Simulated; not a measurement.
# Ti8O23Ba8, PBE: a self-consistent calculation at fixed positions

Program: an electronic-structure code (development build), plane waves with its own PAW datasets. The cell is a crystal's, with a point defect. It was generated, and needn't be a real material.

## Input

Lengths are in Å, energies in eV and positions fractional. Keys for the starting density, mixing and convergence are left out.

```yaml
crystal:
  lattice:
    - [8.02291005, 0.0, 0.0]
    - [0.0, 8.02291005, 0.0]
    - [0.0, 0.0, 8.02291005]
  atoms:
    - { symbol: Ti, position: [0.0, 0.0, 0.0] }
    - { symbol: Ti, position: [0.0, 0.0, 0.5] }
    - { symbol: Ti, position: [0.0, 0.5, 0.0] }
    - { symbol: Ti, position: [0.0, 0.5, 0.5] }
    - { symbol: Ti, position: [0.5, 0.0, 0.0] }
    - { symbol: Ti, position: [0.5, 0.0, 0.5] }
    - { symbol: Ti, position: [0.5, 0.5, 0.995791097], spin: 1.0 }
    - { symbol: Ti, position: [0.5, 0.5, 0.504208903], spin: 1.0 }
    - { symbol: O, position: [0.25, 0.0, 0.0] }
    - { symbol: O, position: [0.25, 0.0, 0.5] }
    - { symbol: O, position: [0.25, 0.5, 0.0] }
    - { symbol: O, position: [0.25, 0.5, 0.5] }
    - { symbol: O, position: [0.75, 0.0, 0.0] }
    - { symbol: O, position: [0.75, 0.0, 0.5] }
    - { symbol: O, position: [0.75, 0.5, 0.0] }
    - { symbol: O, position: [0.75, 0.5, 0.5] }
    - { symbol: O, position: [0.0, 0.25, 0.0] }
    - { symbol: O, position: [0.0, 0.25, 0.5] }
    - { symbol: O, position: [0.0, 0.75, 0.0] }
    - { symbol: O, position: [0.0, 0.75, 0.5] }
    - { symbol: O, position: [0.5, 0.25, 0.0] }
    - { symbol: O, position: [0.5, 0.25, 0.5] }
    - { symbol: O, position: [0.5, 0.75, 0.0] }
    - { symbol: O, position: [0.5, 0.75, 0.5] }
    - { symbol: O, position: [0.0, 0.0, 0.25] }
    - { symbol: O, position: [0.0, 0.0, 0.75] }
    - { symbol: O, position: [0.0, 0.5, 0.25] }
    - { symbol: O, position: [0.0, 0.5, 0.75] }
    - { symbol: O, position: [0.5, 0.0, 0.25] }
    - { symbol: O, position: [0.5, 0.0, 0.75] }
    - { symbol: O, position: [0.5, 0.5, 0.25] }
    - { symbol: Ba, position: [0.25, 0.25, 0.25] }
    - { symbol: Ba, position: [0.25, 0.25, 0.75] }
    - { symbol: Ba, position: [0.25, 0.75, 0.25] }
    - { symbol: Ba, position: [0.25, 0.75, 0.75] }
    - { symbol: Ba, position: [0.75, 0.25, 0.25] }
    - { symbol: Ba, position: [0.75, 0.25, 0.75] }
    - { symbol: Ba, position: [0.75, 0.75, 0.25] }
    - { symbol: Ba, position: [0.75, 0.75, 0.75] }
kpoints:
  mp_grid: { grid: [3, 3, 3], shift: [0.5, 0.5, 0.5] }
magnetization:
  spin_polarized: true
scf:
  occupations: { method: fermi_dirac }
hamiltonian:
  pseudopotentials: { kind: paw }
  xc: pbe
basis:
  ecutwfc: 420
```

## Result

- Free energy: -80705.8677 eV per cell, -2069.3812 eV per atom (its zero depends on the PAW datasets)
- Energy extrapolated to zero smearing: -80705.7484 eV per cell
- Valence electrons: 314
- k-points at the start of the run: 6
- Spin: collinear, with every site's spin moment under 0.01 μB

Electrons near each atom are the smooth valence density's integral over a sphere (radii in Å: Ti 1.40, O 0.95, Ba 1.40). The spheres may overlap, only waves up to 11 Å⁻¹ are summed, and the values aren't ionic charges.

| Atom | Electrons |
|---|---|
| Ti 1 | 11.65 |
| Ti 2 | 11.65 |
| Ti 3 | 11.66 |
| Ti 4 | 11.66 |
| Ti 5 | 11.66 |
| Ti 6 | 11.66 |
| Ti 7 | 11.43 |
| Ti 8 | 11.43 |
| O 9 | 5.70 |
| O 10 | 5.70 |
| O 11 | 5.69 |
| O 12 | 5.69 |
| O 13 | 5.70 |
| O 14 | 5.70 |
| O 15 | 5.69 |
| O 16 | 5.69 |
| O 17 | 5.70 |
| O 18 | 5.70 |
| O 19 | 5.70 |
| O 20 | 5.70 |
| O 21 | 5.69 |
| O 22 | 5.69 |
| O 23 | 5.69 |
| O 24 | 5.69 |
| O 25 | 5.70 |
| O 26 | 5.70 |
| O 27 | 5.70 |
| O 28 | 5.70 |
| O 29 | 5.70 |
| O 30 | 5.70 |
| O 31 | 5.66 |
| Ba 32 | 7.45 |
| Ba 33 | 7.46 |
| Ba 34 | 7.45 |
| Ba 35 | 7.46 |
| Ba 36 | 7.45 |
| Ba 37 | 7.46 |
| Ba 38 | 7.45 |
| Ba 39 | 7.46 |

Long-wave Fourier components of the smooth valence density, as its integral over the cell times exp(-iG·r), in electrons:

| h k l | d, Å | Re | Im |
|---|---|---|---|
| 0 0 1 | 8.023 | 0.00 | -5.28 |
| 0 1 0 | 8.023 | 5.83 | 0.00 |
| 1 0 0 | 8.023 | 5.83 | 0.00 |
| 0 1 1 | 5.673 | 0.00 | 5.08 |
| 0 1 -1 | 5.673 | 0.00 | -5.08 |
| 1 0 1 | 5.673 | 0.00 | 5.08 |
| 1 0 -1 | 5.673 | 0.00 | -5.08 |
| 1 1 0 | 5.673 | -5.58 | 0.00 |
| 1 -1 0 | 5.673 | -5.58 | 0.00 |
| 1 1 1 | 4.632 | 0.00 | -4.92 |
| 1 1 -1 | 4.632 | 0.00 | 4.92 |
| 1 -1 1 | 4.632 | 0.00 | -4.92 |
| 1 -1 -1 | 4.632 | 0.00 | 4.92 |
| 0 0 2 | 4.011 | 73.4 | 0.00 |

This state isn't known to be the ground state.
